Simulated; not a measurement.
# Pt5Sr, PBE: a self-consistent calculation at fixed positions

Program: an electronic-structure code (development build), plane waves with its own PAW datasets. The cell is a known structure type with other elements put in, at an estimated volume. It was generated, and needn't be a real material.

## Input

Lengths are in Å, energies in eV and positions fractional. Keys for the starting density, mixing and convergence are left out.

```yaml
crystal:
  lattice:
    - [2.737515, 4.741512, 0.0]
    - [-2.737515, 4.741512, 0.0]
    - [0.0, 0.0, 4.468256]
  atoms:
    - { symbol: Pt, position: [0.3333, 0.3334, 0.0] }
    - { symbol: Pt, position: [0.6666, 0.6667, 0.0] }
    - { symbol: Pt, position: [0.5, 0.5, 0.5] }
    - { symbol: Pt, position: [0.5, 0.0, 0.5] }
    - { symbol: Pt, position: [0.0, 0.5, 0.5] }
    - { symbol: Sr, position: [0.0, 0.0, 0.0] }
kpoints:
  mp_grid: { grid: [4, 4, 4], shift: [0.0, 0.0, 0.5] }
magnetization:
  spin_polarized: false
scf:
  occupations: { method: methfessel_paxton, width: 0.0115 }
  lower_state_search: "off"
hamiltonian:
  pseudopotentials: { kind: paw }
  xc: pbe
basis:
  ecutwfc: 420
```

## Result

- Free energy: -66162.5307 eV per cell, -11027.0885 eV per atom (its zero depends on the PAW datasets)
- Energy extrapolated to zero smearing: -66162.5307 eV per cell
- Valence electrons: 100
- k-points at the start of the run: 14
- Spin: not polarised

Electrons near each atom are the smooth valence density's integral over a sphere (radii in Å: Pt 1.40, Sr 1.40). The spheres may overlap, only waves up to 11 Å⁻¹ are summed, and the values aren't ionic charges.

| Atom | Electrons |
|---|---|
| Pt 1 | 16.98 |
| Pt 2 | 16.98 |
| Pt 3 | 17.00 |
| Pt 4 | 17.00 |
| Pt 5 | 17.00 |
| Sr 6 | 8.07 |

Long-wave Fourier components of the smooth valence density, as its integral over the cell times exp(-iG·r), in electrons:

| h k l | d, Å | Re | Im |
|---|---|---|---|
| 0 1 0 | 4.742 | -22.1 | 0.00 |
| 1 0 0 | 4.742 | -22.1 | 0.00 |
| 1 1 0 | 4.742 | -22.1 | 0.00 |
| 0 0 1 | 4.468 | -7.34 | 0.00 |
| 0 1 1 | 3.252 | 5.02 | 0.00 |
| 0 1 -1 | 3.252 | 5.02 | 0.00 |
| 1 0 1 | 3.252 | 5.02 | 0.00 |
| 1 0 -1 | 3.252 | 5.02 | 0.00 |
| 1 1 1 | 3.252 | 5.02 | 0.00 |
| 1 1 -1 | 3.252 | 5.02 | 0.00 |
| 1 -1 0 | 2.737 | 13.7 | 0.01 |
| 1 2 0 | 2.737 | 13.7 | -0.01 |
| 2 1 0 | 2.737 | 13.7 | 0.01 |
| 0 2 0 | 2.371 | 19.7 | 0.01 |

This state isn't known to be the ground state.
